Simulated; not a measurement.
# Ga2H2La, a composed functional: a self-consistent calculation at fixed positions

Program: an electronic-structure code (development build), plane waves with its own PAW datasets. The cell is a known structure type with other elements put in, at an estimated volume, with no exact symmetry. It was generated, and needn't be a real material.

## Input

Lengths are in Å, energies in eV and positions fractional. Keys for the starting density, mixing and convergence are left out.

```yaml
crystal:
  lattice:
    - [2.1850408, 3.87414866, 0.03897334]
    - [-2.21158692, 3.88947474, -0.06025028]
    - [0.10613042, -0.01313893, 4.80356509]
  atoms:
    - { symbol: Ga, position: [0.3083, 0.346682, 0.453579] }
    - { symbol: Ga, position: [0.66444, 0.662379, 0.527584] }
    - { symbol: H, position: [0.363098, 0.327516, 0.089052] }
    - { symbol: H, position: [0.674281, 0.67281, 0.905935] }
    - { symbol: La, position: [0.019099, 0.999528, 0.002576] }
kpoints:
  mp_grid: { grid: [5, 5, 4], shift: [0.5, 0.0, 0.0] }
magnetization:
  spin_polarized: false
scf:
  occupations: { method: cold, width: 0.0381 }
  lower_state_search: "off"
hamiltonian:
  pseudopotentials: { kind: paw }
  xc: { exchange: r2scan, correlation: pbesol }
basis:
  ecutwfc: 500
```

## Result

- Free energy: -13900.6203 eV per cell, -2780.1241 eV per atom (its zero depends on the PAW datasets)
- Energy extrapolated to zero smearing: -13900.6203 eV per cell
- Valence electrons: 39
- k-points at the start of the run: 51
- Spin: not polarised

Electrons near each atom are the smooth valence density's integral over a sphere (radii in Å: Ga 1.40, H 0.66, La 1.40). The spheres may overlap, only waves up to 11 Å⁻¹ are summed, and the values aren't ionic charges.

| Atom | Electrons |
|---|---|
| Ga 1 | 12.18 |
| Ga 2 | 12.14 |
| H 3 | 0.67 |
| H 4 | 0.66 |
| La 5 | 8.11 |

Long-wave Fourier components of the smooth valence density, as its integral over the cell times exp(-iG·r), in electrons:

| h k l | d, Å | Re | Im |
|---|---|---|---|
| 0 0 1 | 4.800 | -13.1 | -1.37 |
| 1 1 0 | 3.882 | -5.73 | -1.19 |
| 0 1 0 | 3.835 | -6.40 | 0.34 |
| 1 0 0 | 3.812 | -4.33 | -1.33 |
| 0 1 -1 | 3.058 | 17.5 | -1.09 |
| 1 0 1 | 3.039 | 6.66 | 0.16 |
| 1 1 -1 | 3.026 | 8.33 | -0.26 |
| 1 1 1 | 3.010 | 16.6 | 0.94 |
| 0 1 1 | 2.937 | 8.71 | 0.12 |
| 1 0 -1 | 2.934 | 15.0 | -0.07 |
| 0 0 2 | 2.400 | 17.2 | 1.62 |
| 1 2 0 | 2.236 | 18.1 | 0.07 |
| 2 1 0 | 2.223 | 17.7 | 1.39 |
| 1 -1 0 | 2.197 | 17.6 | 1.31 |

This state isn't known to be the ground state.
